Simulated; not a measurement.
# Mg2Mo2N4, r2SCAN: a self-consistent calculation at fixed positions

Program: an electronic-structure code (development build), plane waves with its own PAW datasets. The cell is strained, with displaced atoms. It was generated, and needn't be a real material.

## Input

Lengths are in Å, energies in eV and positions fractional. Keys for the starting density, mixing and convergence are left out.

```yaml
crystal:
  lattice:
    - [2.92463, 0.000672, 0.033016]
    - [-1.461728, 2.49507, -0.02159]
    - [0.119669, -0.021269, 10.531975]
  atoms:
    - { symbol: Mg, position: [0.972664, 0.961676, 0.997147] }
    - { symbol: Mg, position: [0.016993, 0.026132, 0.501121] }
    - { symbol: Mo, position: [0.317957, 0.662872, 0.752925] }
    - { symbol: Mo, position: [0.668475, 0.338233, 0.250847] }
    - { symbol: "N", position: [0.326412, 0.668292, 0.135967] }
    - { symbol: "N", position: [0.672928, 0.321285, 0.630317] }
    - { symbol: "N", position: [0.315257, 0.655596, 0.362302] }
    - { symbol: "N", position: [0.657379, 0.336608, 0.861126] }
kpoints:
  mp_grid: { grid: [7, 7, 2], shift: [0.0, 0.0, 0.5] }
magnetization:
  spin_polarized: false
scf:
  occupations: { method: methfessel_paxton, width: 0.0824 }
  lower_state_search: "off"
hamiltonian:
  pseudopotentials: { kind: paw }
  xc: r2scan
basis:
  ecutwfc: 500
```

## Result

- Free energy: -15334.9950 eV per cell, -1916.8744 eV per atom (its zero depends on the PAW datasets)
- Energy extrapolated to zero smearing: -15334.9951 eV per cell
- Valence electrons: 68
- k-points at the start of the run: 49
- Spin: not polarised

Electrons near each atom are the smooth valence density's integral over a sphere (radii in Å: Mg 1.40, Mo 1.40, N 1.02). The spheres may overlap, only waves up to 11 Å⁻¹ are summed, and the values aren't ionic charges.

| Atom | Electrons |
|---|---|
| Mg 1 | 9.54 |
| Mg 2 | 9.61 |
| Mo 3 | 13.47 |
| Mo 4 | 13.52 |
| N 5 | 5.13 |
| N 6 | 5.09 |
| N 7 | 5.17 |
| N 8 | 5.21 |

Long-wave Fourier components of the smooth valence density, as the integral over the cell of the density times exp(-iG·r), in electrons:

| h k l | d, Å | Re | Im |
|---|---|---|---|
| 0 0 1 | 10.530 | 0.01 | 0.13 |
| 0 0 2 | 5.265 | -7.54 | 0.63 |
| 0 0 3 | 3.510 | -0.65 | 0.83 |
| 0 0 4 | 2.632 | 14.7 | -1.11 |
| 1 0 0 | 2.523 | 1.77 | -0.07 |
| 1 -1 0 | 2.522 | 0.31 | -0.46 |
| 0 1 0 | 2.495 | 0.47 | 0.34 |
| 1 -1 1 | 2.465 | -2.71 | -0.95 |
| 1 0 1 | 2.464 | 2.84 | 1.85 |
| 1 0 -1 | 2.444 | -3.49 | 1.22 |
| 1 -1 -1 | 2.441 | 3.27 | -0.66 |
| 0 1 -1 | 2.430 | 2.69 | 2.58 |
| 0 1 1 | 2.426 | -2.97 | 3.44 |
| 1 -1 2 | 2.294 | 18.9 | 0.56 |

This state isn't known to be the ground state.
